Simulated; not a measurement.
# Cd4As4Na4, a composed functional: a self-consistent calculation at fixed positions

Program: an electronic-structure code (development build), plane waves with its own PAW datasets. The cell is strained, with displaced atoms. It was generated, and needn't be a real material.

## Input

Lengths are in Å, energies in eV and positions fractional. Keys for the starting density, mixing and convergence are left out.

```yaml
crystal:
  lattice:
    - [7.703858, 0.014572, 0.03088]
    - [0.008599, 4.524543, 0.012679]
    - [0.032787, 0.022811, 8.110744]
  atoms:
    - { symbol: Cd, position: [0.379003, 0.750374, 0.045491] }
    - { symbol: Cd, position: [0.114742, 0.224795, 0.528119] }
    - { symbol: Cd, position: [0.79719, 0.759397, 0.447417] }
    - { symbol: Cd, position: [0.647081, 0.220733, 0.950969] }
    - { symbol: As, position: [0.71826, 0.756359, 0.094161] }
    - { symbol: As, position: [0.795424, 0.278219, 0.638989] }
    - { symbol: As, position: [0.201329, 0.682376, 0.374081] }
    - { symbol: As, position: [0.305139, 0.188217, 0.900689] }
    - { symbol: Na, position: [0.495797, 0.774044, 0.692769] }
    - { symbol: Na, position: [0.030842, 0.195446, 0.162341] }
    - { symbol: Na, position: [0.954474, 0.789788, 0.810362] }
    - { symbol: Na, position: [0.471183, 0.264782, 0.330512] }
kpoints:
  mp_grid: { grid: [3, 4, 3], shift: [0.0, 0.5, 0.0] }
magnetization:
  spin_polarized: false
scf:
  occupations: { method: gaussian, width: 0.0661 }
  lower_state_search: "off"
hamiltonian:
  pseudopotentials: { kind: paw }
  xc: { exchange: { b88: 0.1, slater: 0.9 }, correlation: lyp }
basis:
  ecutwfc: 420
```

## Result

- Free energy: -57163.1977 eV per cell, -4763.5998 eV per atom (its zero depends on the PAW datasets)
- Energy extrapolated to zero smearing: -57163.1977 eV per cell
- Valence electrons: 176
- k-points at the start of the run: 18
- Spin: not polarised

Electrons near each atom are the smooth valence density's integral over a sphere (radii in Å: Cd 1.40, As 1.40, Na 1.40). The spheres may overlap, only waves up to 11 Å⁻¹ are summed, and the values aren't ionic charges.

| Atom | Electrons |
|---|---|
| Cd 1 | 18.91 |
| Cd 2 | 18.82 |
| Cd 3 | 18.70 |
| Cd 4 | 18.90 |
| As 5 | 14.10 |
| As 6 | 14.06 |
| As 7 | 14.00 |
| As 8 | 14.13 |
| Na 9 | 8.28 |
| Na 10 | 8.27 |
| Na 11 | 8.29 |
| Na 12 | 8.26 |

Long-wave Fourier components of the smooth valence density, as the integral over the cell of the density times exp(-iG·r), in electrons:

| h k l | d, Å | Re | Im |
|---|---|---|---|
| 0 0 1 | 8.111 | 4.35 | -0.07 |
| 1 0 0 | 7.704 | -5.00 | 7.10 |
| 1 0 1 | 5.608 | -46.4 | -0.85 |
| 1 0 -1 | 5.563 | -28.7 | -0.24 |
| 0 1 0 | 4.524 | 9.39 | 0.63 |
| 0 0 2 | 4.055 | 41.4 | 5.14 |
| 0 1 1 | 3.961 | 30.9 | 8.04 |
| 0 1 -1 | 3.942 | -10.6 | -4.88 |
| 1 1 0 | 3.908 | -6.55 | -7.20 |
| 1 -1 0 | 3.895 | 7.37 | 8.30 |
| 2 0 0 | 3.852 | -26.5 | 0.58 |
| 1 0 2 | 3.600 | 11.1 | -2.49 |
| 1 0 -2 | 3.577 | -19.4 | 6.76 |
| 1 1 1 | 3.533 | 16.9 | 4.91 |

This state isn't known to be the ground state.
